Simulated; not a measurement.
# SiAg2S4Ba, a composed functional: a self-consistent calculation at fixed positions

Program: an electronic-structure code (development build), plane waves with its own PAW datasets. The cell is a known structure type with other elements put in, then strained and with its atoms displaced. It was generated, and needn't be a real material.

## Input

Lengths are in Å, energies in eV and positions fractional. Keys for the starting density, mixing and convergence are left out.

```yaml
crystal:
  lattice:
    - [-3.409645, 3.419314, 3.970325]
    - [3.460452, -3.427486, 4.020557]
    - [3.392349, 3.410191, -3.977285]
  atoms:
    - { symbol: Si, position: [0.478321, 0.488453, 0.948849] }
    - { symbol: Ag, position: [0.729292, 0.244374, 0.480232] }
    - { symbol: Ag, position: [0.25972, 0.720373, 0.50419] }
    - { symbol: S, position: [0.41252, 0.499926, 0.31253] }
    - { symbol: S, position: [0.454792, 0.882039, 0.000475] }
    - { symbol: S, position: [0.169093, 0.12713, 0.610434] }
    - { symbol: S, position: [0.776418, 0.419699, 0.953414] }
    - { symbol: Ba, position: [0.068872, 0.069607, 0.081938] }
kpoints:
  mp_grid: { grid: [4, 4, 4], shift: [0.0, 0.0, 0.0] }
magnetization:
  spin_polarized: false
scf:
  occupations: { method: cold, width: 0.0645 }
  lower_state_search: "off"
hamiltonian:
  pseudopotentials: { kind: paw }
  xc:
    exchange: { pbe: { weight: 1.0, kappa: 0.65, mu: 0.1768 } }
    correlation: pbesol
basis:
  ecutwfc: 420
```

## Result

- Free energy: -25256.1132 eV per cell, -3157.0141 eV per atom (its zero depends on the PAW datasets)
- Energy extrapolated to zero smearing: -25256.1132 eV per cell
- Valence electrons: 76
- k-points at the start of the run: 36
- Spin: not polarised

Electrons near each atom are the smooth valence density's integral over a sphere (radii in Å: Si 1.40, Ag 1.40, S 1.32, Ba 1.40). The spheres may overlap, only waves up to 11 Å⁻¹ are summed, and the values aren't ionic charges.

| Atom | Electrons |
|---|---|
| Si 1 | 3.77 |
| Ag 2 | 17.97 |
| Ag 3 | 18.33 |
| S 4 | 5.74 |
| S 5 | 5.36 |
| S 6 | 5.45 |
| S 7 | 5.51 |
| Ba 8 | 7.51 |

Long-wave Fourier components of the smooth valence density, as its integral over the cell times exp(-iG·r), in electrons:

| h k l | d, Å | Re | Im |
|---|---|---|---|
| 0 1 0 | 5.234 | -0.92 | -5.77 |
| 0 1 -1 | 5.197 | 5.16 | -0.19 |
| 1 0 0 | 5.186 | -4.96 | -6.42 |
| 1 0 -1 | 5.169 | 1.96 | 2.74 |
| 1 -1 0 | 4.849 | -21.5 | 2.22 |
| 0 0 1 | 4.825 | -20.6 | -3.98 |
| 1 1 -1 | 3.995 | -29.3 | -6.12 |
| 1 -1 -1 | 3.426 | 21.0 | -1.60 |
| 1 -1 1 | 3.415 | 26.2 | -4.49 |
| 0 2 -1 | 3.099 | 28.7 | 12.4 |
| 1 1 0 | 3.089 | 29.8 | -4.96 |
| 2 0 -1 | 3.068 | 26.6 | 5.16 |
| 1 1 -2 | 3.066 | 29.6 | -7.64 |
| 1 -2 0 | 2.876 | 9.31 | 3.71 |

This state isn't known to be the ground state.
